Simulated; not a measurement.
# Mo3TiSe4Te4Ga, r2SCAN: a self-consistent calculation at fixed positions

Program: an electronic-structure code (development build), plane waves with its own PAW datasets. The cell is a crystal's, with a point defect. It was generated, and needn't be a real material.

## Input

Lengths are in Å, energies in eV and positions fractional. Keys for the starting density, mixing and convergence are left out.

```yaml
crystal:
  lattice:
    - [-0.128438, 5.161652, 5.701027]
    - [5.243104, 0.005647, 5.566942]
    - [5.194155, 4.978618, 0.054596]
  atoms:
    - { symbol: Mo, position: [0.404515, 0.384593, 0.413776] }
    - { symbol: Ti, position: [0.770231, 0.404137, 0.389952] }
    - { symbol: Mo, position: [0.400691, 0.378904, 0.810188] }
    - { symbol: Mo, position: [0.402362, 0.788313, 0.392746] }
    - { symbol: Se, position: [0.653284, 0.614352, 0.641991] }
    - { symbol: Se, position: [0.128513, 0.614926, 0.614439] }
    - { symbol: Se, position: [0.622553, 0.607524, 0.100932] }
    - { symbol: Se, position: [0.622349, 0.077612, 0.643569] }
    - { symbol: Te, position: [0.120536, 0.144658, 0.137571] }
    - { symbol: Te, position: [0.608557, 0.098806, 0.165662] }
    - { symbol: Te, position: [0.137736, 0.170475, 0.570054] }
    - { symbol: Te, position: [0.137302, 0.600675, 0.127797] }
    - { symbol: Ga, position: [0.006136, 0.007564, 0.984474] }
kpoints:
  mp_grid: { grid: [3, 3, 3], shift: [0.0, 0.0, 0.0] }
magnetization:
  spin_polarized: false
scf:
  occupations: { method: fermi_dirac, width: 0.0281 }
  lower_state_search: "off"
hamiltonian:
  pseudopotentials: { kind: paw }
  xc: r2scan
basis:
  ecutwfc: 500
```

## Result

- Free energy: -71095.0133 eV per cell, -5468.8472 eV per atom (its zero depends on the PAW datasets)
- Energy extrapolated to zero smearing: -71095.0014 eV per cell
- Valence electrons: 195
- k-points at the start of the run: 14
- Spin: not polarised

Electrons near each atom are the smooth valence density's integral over a sphere (radii in Å: Mo 1.40, Ti 1.40, Se 1.40, Te 1.40, Ga 1.40). The spheres may overlap, only waves up to 11 Å⁻¹ are summed, and the values aren't ionic charges.

| Atom | Electrons |
|---|---|
| Mo 1 | 12.95 |
| Ti 2 | 11.11 |
| Mo 3 | 12.61 |
| Mo 4 | 12.61 |
| Se 5 | 15.01 |
| Se 6 | 15.36 |
| Se 7 | 15.30 |
| Se 8 | 15.21 |
| Te 9 | 14.30 |
| Te 10 | 14.24 |
| Te 11 | 14.27 |
| Te 12 | 14.26 |
| Ga 13 | 12.36 |

Long-wave Fourier components of the smooth valence density, as its integral over the cell times exp(-iG·r), in electrons:

| h k l | d, Å | Re | Im |
|---|---|---|---|
| 1 0 0 | 6.300 | -18.2 | -11.1 |
| 0 1 0 | 6.097 | -16.7 | -12.5 |
| 1 1 1 | 6.094 | -9.24 | -1.08 |
| 0 0 1 | 6.008 | -15.6 | -10.8 |
| 1 1 0 | 5.604 | 9.86 | 1.71 |
| 0 1 1 | 5.280 | 15.1 | -0.18 |
| 1 0 1 | 5.063 | 15.4 | 2.26 |
| 1 0 -1 | 3.869 | 16.5 | 2.63 |
| 2 1 1 | 3.824 | 17.6 | 8.62 |
| 1 2 1 | 3.817 | 13.7 | 3.58 |
| 1 -1 0 | 3.718 | 15.9 | 4.88 |
| 0 1 -1 | 3.693 | 13.8 | 3.96 |
| 1 1 2 | 3.594 | 14.7 | 4.56 |
| 2 1 0 | 3.386 | 22.3 | -9.30 |

This state isn't known to be the ground state.
